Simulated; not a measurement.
# OsAuCd, r2SCAN: a self-consistent calculation at fixed positions

Program: an electronic-structure code (development build), plane waves with its own PAW datasets. The cell is a known structure type with other elements put in, then strained and with its atoms displaced. It was generated, and needn't be a real material.

## Input

Lengths are in Å, energies in eV and positions fractional. Keys for the starting density, mixing and convergence are left out.

```yaml
crystal:
  lattice:
    - [0.097778, 3.132545, 3.266598]
    - [3.135574, 0.058662, 3.305714]
    - [3.075568, 3.111655, 0.118668]
  atoms:
    - { symbol: Os, position: [0.977096, 0.998435, 0.062241] }
    - { symbol: Au, position: [0.351855, 0.205244, 0.25225] }
    - { symbol: Cd, position: [0.521665, 0.501265, 0.489586] }
kpoints:
  mp_grid: { grid: [5, 5, 5], shift: [0.0, 0.5, 0.5] }
magnetization:
  spin_polarized: false
scf:
  occupations: { method: fermi_dirac }
  lower_state_search: "off"
hamiltonian:
  pseudopotentials: { kind: paw }
  xc: r2scan
basis:
  ecutwfc: 500
```

## Result

- Free energy: -32824.9321 eV per cell, -10941.6440 eV per atom (its zero depends on the PAW datasets)
- Energy extrapolated to zero smearing: -32824.8648 eV per cell
- Valence electrons: 55
- k-points at the start of the run: 63
- Spin: not polarised

Electrons near each atom are the smooth valence density's integral over a sphere (radii in Å: Os 1.40, Au 1.40, Cd 1.40). The spheres may overlap, only waves up to 11 Å⁻¹ are summed, and the values aren't ionic charges.

| Atom | Electrons |
|---|---|
| Os 1 | 14.82 |
| Au 2 | 18.31 |
| Cd 3 | 18.90 |

Long-wave Fourier components of the smooth valence density, as its integral over the cell times exp(-iG·r), in electrons:

| h k l | d, Å | Re | Im |
|---|---|---|---|
| 1 1 1 | 3.710 | 0.40 | 11.3 |
| 0 1 0 | 3.619 | -0.59 | -12.7 |
| 1 0 0 | 3.559 | -12.2 | -7.05 |
| 0 0 1 | 3.531 | -5.29 | -18.2 |
| 1 1 0 | 3.223 | 11.9 | 3.86 |
| 1 0 1 | 3.092 | 13.2 | 4.09 |
| 0 1 1 | 3.054 | 10.7 | -5.85 |
| 1 2 1 | 2.274 | 25.3 | -3.12 |
| 2 1 1 | 2.259 | 21.2 | -10.1 |
| 0 1 -1 | 2.204 | 23.6 | 3.96 |
| 1 1 2 | 2.185 | 22.5 | -6.65 |
| 1 0 -1 | 2.163 | 21.5 | -3.67 |
| 1 -1 0 | 2.160 | 20.7 | -6.82 |
| 2 2 1 | 1.970 | -8.48 | -3.39 |

This state isn't known to be the ground state.
